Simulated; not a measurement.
# F, r2SCAN: a self-consistent calculation at fixed positions

Program: an electronic-structure code (development build), plane waves with its own PAW datasets. The system is an isolated atom, molecule or cluster in a periodic box.

## Input

Lengths are in Å, energies in eV and positions fractional. Keys for the starting density, mixing and convergence are left out.

```yaml
crystal:
  lattice:
    - [11.769896, 0.0, 0.0]
    - [0.0, 9.922757, 0.0]
    - [0.0, 0.0, 11.05609]
  atoms:
    - { symbol: F, position: [0.965512, 0.75522, 0.359461] }
kpoints:
  mp_grid: { grid: [1, 1, 1], shift: [0.0, 0.0, 0.0] }
magnetization:
  spin_polarized: false
scf:
  occupations: { method: gaussian, width: 0.0861 }
  lower_state_search: "off"
hamiltonian:
  pseudopotentials: { kind: paw }
  xc: r2scan
basis:
  ecutwfc: 500
```

## Result

- Free energy: -804.7069 eV per cell, -804.7069 eV per atom (its zero depends on the PAW datasets)
- Energy extrapolated to zero smearing: -804.6613 eV per cell
- Valence electrons: 7
- k-points at the start of the run: 1
- Spin: not polarised

Electrons near each atom are the smooth valence density's integral over a sphere (radii in Å: F 0.96). The spheres may overlap, only waves up to 11 Å⁻¹ are summed, and the values aren't ionic charges.

| Atom | Electrons |
|---|---|
| F 1 | 6.26 |

Long-wave Fourier components of the smooth valence density, as its integral over the cell times exp(-iG·r), in electrons:

| h k l | d, Å | Re | Im |
|---|---|---|---|
| 1 0 0 | 11.770 | 6.70 | 1.48 |
| 0 0 1 | 11.056 | -4.34 | -5.29 |
| 0 1 0 | 9.923 | 0.22 | 6.80 |
| 1 0 1 | 8.058 | -3.05 | -5.98 |
| 1 0 -1 | 8.058 | -5.28 | 4.15 |
| 1 1 0 | 7.586 | -1.22 | 6.56 |
| 1 -1 0 | 7.586 | 1.65 | -6.47 |
| 0 1 1 | 7.385 | 5.00 | -4.39 |
| 0 1 -1 | 7.385 | -5.28 | -4.06 |
| 1 1 1 | 6.255 | 5.72 | -3.15 |
| 1 1 -1 | 6.255 | -4.20 | -5.00 |
| 1 -1 1 | 6.255 | -5.91 | 2.77 |
| 1 -1 -1 | 6.255 | 3.86 | 5.26 |
| 2 0 0 | 5.885 | 5.88 | 2.72 |

This state isn't known to be the ground state.
